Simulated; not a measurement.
# Cs2YCl6Na, r2SCAN: a self-consistent calculation at fixed positions

Program: an electronic-structure code (development build), plane waves with its own PAW datasets. The cell is strained, with displaced atoms. It was generated, and needn't be a real material.

## Input

Lengths are in Å, energies in eV and positions fractional. Keys for the starting density, mixing and convergence are left out.

```yaml
crystal:
  lattice:
    - [-0.012244, 5.198893, 5.176613]
    - [5.264185, -0.027053, 5.191422]
    - [5.243691, 5.193207, -0.006558]
  atoms:
    - { symbol: Cs, position: [0.247065, 0.233021, 0.25217] }
    - { symbol: Cs, position: [0.762425, 0.72823, 0.760952] }
    - { symbol: "Y", position: [0.997091, 0.009972, 0.009591] }
    - { symbol: Cl, position: [0.764869, 0.239377, 0.250195] }
    - { symbol: Cl, position: [0.245247, 0.757789, 0.228868] }
    - { symbol: Cl, position: [0.260963, 0.759494, 0.747115] }
    - { symbol: Cl, position: [0.773441, 0.252146, 0.742486] }
    - { symbol: Cl, position: [0.26258, 0.212404, 0.758001] }
    - { symbol: Cl, position: [0.765793, 0.77126, 0.216836] }
    - { symbol: Na, position: [0.497346, 0.485556, 0.525282] }
kpoints:
  mp_grid: { grid: [3, 3, 3], shift: [0.0, 0.0, 0.0] }
magnetization:
  spin_polarized: false
scf:
  occupations: { method: gaussian, width: 0.1289 }
  lower_state_search: "off"
hamiltonian:
  pseudopotentials: { kind: paw }
  xc: r2scan
basis:
  ecutwfc: 500
```

## Result

- Free energy: -23245.3022 eV per cell, -2324.5302 eV per atom (its zero depends on the PAW datasets)
- Energy extrapolated to zero smearing: -23245.3022 eV per cell
- Valence electrons: 80
- k-points at the start of the run: 14
- Spin: not polarised

Electrons near each atom are the smooth valence density's integral over a sphere (radii in Å: Cs 1.40, Y 1.40, Cl 1.28, Na 1.40). The spheres may overlap, only waves up to 11 Å⁻¹ are summed, and the values aren't ionic charges.

| Atom | Electrons |
|---|---|
| Cs 1 | 6.68 |
| Cs 2 | 6.68 |
| Y 3 | 9.09 |
| Cl 4 | 6.31 |
| Cl 5 | 6.32 |
| Cl 6 | 6.28 |
| Cl 7 | 6.30 |
| Cl 8 | 6.33 |
| Cl 9 | 6.31 |
| Na 10 | 8.33 |

Long-wave Fourier components of the smooth valence density, as the integral over the cell of the density times exp(-iG·r), in electrons:

| h k l | d, Å | Re | Im |
|---|---|---|---|
| 0 1 0 | 6.050 | 3.61 | -1.13 |
| 1 0 0 | 6.027 | 2.55 | -0.12 |
| 0 0 1 | 6.019 | 2.98 | 0.96 |
| 1 1 1 | 6.008 | 2.41 | -0.45 |
| 0 1 1 | 5.260 | 15.2 | -0.50 |
| 1 0 1 | 5.210 | 15.3 | -1.91 |
| 1 1 0 | 5.187 | 15.4 | -2.09 |
| 1 -1 0 | 3.713 | 12.7 | -1.52 |
| 1 2 1 | 3.696 | 13.0 | 0.15 |
| 1 0 -1 | 3.691 | 12.9 | 2.86 |
| 1 1 2 | 3.690 | 12.7 | -1.68 |
| 0 1 -1 | 3.683 | 13.0 | 4.43 |
| 2 1 1 | 3.668 | 12.9 | -1.03 |
| 0 2 1 | 3.173 | -0.44 | -0.90 |

This state isn't known to be the ground state.
